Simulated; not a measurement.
# NaBiCs2Cl6, PBE: a self-consistent calculation at fixed positions

Program: an electronic-structure code (development build), plane waves with its own PAW datasets. The cell matches entry 4002957 of the Crystallography Open Database, at 1.046 times its volume per atom.

## Input

Lengths are in Å, energies in eV and positions fractional. Keys for the starting density, mixing and convergence are left out.

```yaml
crystal:
  lattice:
    - [0.0, 5.502727, 5.502727]
    - [5.502727, 0.0, 5.502727]
    - [5.502727, 5.502727, 0.0]
  atoms:
    - { symbol: Na, position: [0.0, 0.0, 0.0] }
    - { symbol: Bi, position: [0.5, 0.5, 0.5] }
    - { symbol: Cs, position: [0.25, 0.25, 0.25] }
    - { symbol: Cs, position: [0.75, 0.75, 0.75] }
    - { symbol: Cl, position: [0.7477, 0.2523, 0.2523] }
    - { symbol: Cl, position: [0.2523, 0.7477, 0.2523] }
    - { symbol: Cl, position: [0.2523, 0.7477, 0.7477] }
    - { symbol: Cl, position: [0.7477, 0.2523, 0.7477] }
    - { symbol: Cl, position: [0.2523, 0.2523, 0.7477] }
    - { symbol: Cl, position: [0.7477, 0.7477, 0.2523] }
kpoints:
  mp_grid: { grid: [3, 3, 3], shift: [0.0, 0.0, 0.0] }
magnetization:
  spin_polarized: false
scf:
  occupations: { method: fermi_dirac }
  lower_state_search: "off"
hamiltonian:
  pseudopotentials: { kind: paw }
  xc: pbe
basis:
  ecutwfc: 420
```

## Result

- Free energy: -31717.7664 eV per cell, -3171.7766 eV per atom (its zero depends on the PAW datasets)
- Energy extrapolated to zero smearing: -31717.7664 eV per cell
- Valence electrons: 84
- k-points at the start of the run: 4
- Spin: not polarised

Electrons near each atom are the smooth valence density's integral over a sphere (radii in Å: Na 1.40, Bi 1.40, Cs 1.40, Cl 1.28). The spheres may overlap, only waves up to 11 Å⁻¹ are summed, and the values aren't ionic charges.

| Atom | Electrons |
|---|---|
| Na 1 | 8.25 |
| Bi 2 | 12.54 |
| Cs 3 | 6.67 |
| Cs 4 | 6.67 |
| Cl 5 | 6.20 |
| Cl 6 | 6.20 |
| Cl 7 | 6.20 |
| Cl 8 | 6.20 |
| Cl 9 | 6.20 |
| Cl 10 | 6.20 |

Long-wave Fourier components of the smooth valence density, as its integral over the cell times exp(-iG·r), in electrons:

| h k l | d, Å | Re | Im |
|---|---|---|---|
| 0 0 1 | 6.354 | -4.85 | 0.00 |
| 0 1 0 | 6.354 | -4.85 | 0.00 |
| 1 0 0 | 6.354 | -4.85 | 0.00 |
| 1 1 1 | 6.354 | -4.85 | 0.00 |
| 0 1 1 | 5.503 | 18.9 | 0.00 |
| 1 0 1 | 5.503 | 18.9 | 0.00 |
| 1 1 0 | 5.503 | 18.9 | 0.00 |
| 0 1 -1 | 3.891 | 16.5 | 0.00 |
| 1 0 -1 | 3.891 | 16.5 | 0.00 |
| 1 1 2 | 3.891 | 16.5 | 0.00 |
| 1 2 1 | 3.891 | 16.5 | 0.00 |
| 1 -1 0 | 3.891 | 16.5 | 0.00 |
| 2 1 1 | 3.891 | 16.5 | 0.00 |
| 0 1 2 | 3.318 | -1.58 | 0.00 |

This state isn't known to be the ground state.
